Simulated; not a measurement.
# Si2ErPd2, BLYP: a self-consistent calculation at fixed positions

Program: an electronic-structure code (development build), plane waves with its own PAW datasets. The cell is strained, with displaced atoms. It was generated, and needn't be a real material.

## Input

Lengths are in Å, energies in eV and positions fractional. Keys for the starting density, mixing and convergence are left out.

```yaml
crystal:
  lattice:
    - [0.000116, 4.005672, -0.017493]
    - [4.031803, 0.000116, -0.002471]
    - [2.01895, 2.024062, -4.889402]
  atoms:
    - { symbol: Si, position: [0.43023, 0.39236, 0.22772] }
    - { symbol: Si, position: [0.591302, 0.581258, 0.78556] }
    - { symbol: Er, position: [0.99517, 0.958477, 0.05048] }
    - { symbol: Pd, position: [0.74421, 0.253375, 0.487253] }
    - { symbol: Pd, position: [0.223074, 0.768867, 0.510534] }
kpoints:
  mp_grid: { grid: [5, 5, 4], shift: [0.0, 0.0, 0.5] }
magnetization:
  spin_polarized: false
scf:
  occupations: { method: fermi_dirac }
  lower_state_search: "off"
hamiltonian:
  pseudopotentials: { kind: paw }
  xc: blyp
basis:
  ecutwfc: 420
```

## Result

- Free energy: -27365.2703 eV per cell, -5473.0541 eV per atom (its zero depends on the PAW datasets)
- Energy extrapolated to zero smearing: -27364.9840 eV per cell
- Valence electrons: 66
- k-points at the start of the run: 50
- Spin: not polarised

Electrons near each atom are the smooth valence density's integral over a sphere (radii in Å: Si 1.40, Er 1.40, Pd 1.40). The spheres may overlap, only waves up to 11 Å⁻¹ are summed, and the values aren't ionic charges.

| Atom | Electrons |
|---|---|
| Si 1 | 4.16 |
| Si 2 | 3.90 |
| Er 3 | 20.14 |
| Pd 4 | 17.77 |
| Pd 5 | 17.70 |

Long-wave Fourier components of the smooth valence density, as the integral over the cell of the density times exp(-iG·r), in electrons:

| h k l | d, Å | Re | Im |
|---|---|---|---|
| 0 0 1 | 4.879 | -11.7 | -6.00 |
| 0 1 1 | 3.728 | 10.6 | -0.82 |
| 0 1 0 | 3.725 | 14.2 | 3.92 |
| 1 0 1 | 3.717 | 13.7 | -4.38 |
| 1 0 0 | 3.694 | 15.0 | 0.89 |
| 1 1 1 | 2.842 | -6.42 | -1.32 |
| 1 -1 0 | 2.841 | -6.30 | -7.36 |
| 1 0 2 | 2.536 | 9.71 | -7.65 |
| 0 1 2 | 2.533 | 16.5 | -4.91 |
| 0 1 -1 | 2.530 | 11.7 | 7.05 |
| 1 0 -1 | 2.514 | 9.55 | 4.08 |
| 1 1 2 | 2.463 | 31.0 | -3.31 |
| 1 -1 1 | 2.461 | 29.9 | -3.07 |
| 1 -1 -1 | 2.450 | 31.4 | 4.20 |

This state isn't known to be the ground state. Spin polarisation was switched off, and a magnetic state may lie much lower.
